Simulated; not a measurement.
# Nb2O10P2, a composed functional: a self-consistent calculation at fixed positions

Program: an electronic-structure code (development build), plane waves with its own PAW datasets. The cell matches entry 1517723 of the Crystallography Open Database, at 1.010 times its volume per atom.

## Input

Lengths are in Å, energies in eV and positions fractional. Keys for the starting density, mixing and convergence are left out.

```yaml
crystal:
  lattice:
    - [6.41680461, 0.0, 0.0]
    - [0.0, 6.41680461, 0.0]
    - [0.0, 0.0, 4.11914771]
  atoms:
    - { symbol: Nb, position: [0.25, 0.25, 0.7818] }
    - { symbol: Nb, position: [0.75, 0.75, 0.2182] }
    - { symbol: O, position: [0.25, 0.25, 0.2058] }
    - { symbol: O, position: [0.75, 0.75, 0.7942] }
    - { symbol: P, position: [0.25, 0.75, 0.5] }
    - { symbol: P, position: [0.75, 0.25, 0.5] }
    - { symbol: O, position: [0.7694, 0.4443, 0.2866] }
    - { symbol: O, position: [0.0557, 0.7694, 0.2866] }
    - { symbol: O, position: [0.7306, 0.0557, 0.2866] }
    - { symbol: O, position: [0.4443, 0.7306, 0.2866] }
    - { symbol: O, position: [0.2306, 0.5557, 0.7134] }
    - { symbol: O, position: [0.9443, 0.2306, 0.7134] }
    - { symbol: O, position: [0.2694, 0.9443, 0.7134] }
    - { symbol: O, position: [0.5557, 0.2694, 0.7134] }
kpoints:
  mp_grid: { grid: [3, 3, 5], shift: [0.5, 0.5, 0.0] }
magnetization:
  spin_polarized: false
scf:
  occupations: { method: methfessel_paxton, width: 0.0774 }
  lower_state_search: "off"
hamiltonian:
  pseudopotentials: { kind: paw }
  xc:
    exchange: { pbe: { weight: 1.0, kappa: 1.089, mu: 0.153 } }
    correlation: lyp
basis:
  ecutwfc: 420
```

## Result

- Free energy: -16150.3783 eV per cell, -1153.5984 eV per atom (its zero depends on the PAW datasets)
- Energy extrapolated to zero smearing: -16150.3783 eV per cell
- Valence electrons: 96
- k-points at the start of the run: 9
- Spin: not polarised

Electrons near each atom are the smooth valence density's integral over a sphere (radii in Å: Nb 1.40, O 0.95, P 1.39). The spheres may overlap, only waves up to 11 Å⁻¹ are summed, and the values aren't ionic charges.

| Atom | Electrons |
|---|---|
| Nb 1 | 12.19 |
| Nb 2 | 12.19 |
| O 3 | 5.76 |
| O 4 | 5.76 |
| P 5 | 9.83 |
| P 6 | 9.83 |
| O 7 | 5.96 |
| O 8 | 5.96 |
| O 9 | 5.96 |
| O 10 | 5.96 |
| O 11 | 5.96 |
| O 12 | 5.96 |
| O 13 | 5.96 |
| O 14 | 5.96 |

Long-wave Fourier components of the smooth valence density, as its integral over the cell times exp(-iG·r), in electrons:

| h k l | d, Å | Re | Im |
|---|---|---|---|
| 1 1 0 | 4.537 | -8.76 | 0.00 |
| 1 -1 0 | 4.537 | 8.76 | 0.00 |
| 0 0 1 | 4.119 | -8.12 | 0.00 |
| 0 1 1 | 3.466 | 17.7 | 0.00 |
| 0 1 -1 | 3.466 | -17.7 | 0.00 |
| 1 0 1 | 3.466 | 17.7 | 0.00 |
| 1 0 -1 | 3.466 | -17.7 | 0.00 |
| 0 2 0 | 3.208 | -30.6 | 0.00 |
| 2 0 0 | 3.208 | -30.6 | 0.00 |
| 1 1 1 | 3.050 | -11.1 | 0.00 |
| 1 1 -1 | 3.050 | -11.1 | 0.00 |
| 1 -1 1 | 3.050 | 11.1 | 0.00 |
| 1 -1 -1 | 3.050 | 11.1 | 0.00 |
| 0 2 1 | 2.531 | -1.80 | 0.00 |

This state isn't known to be the ground state.
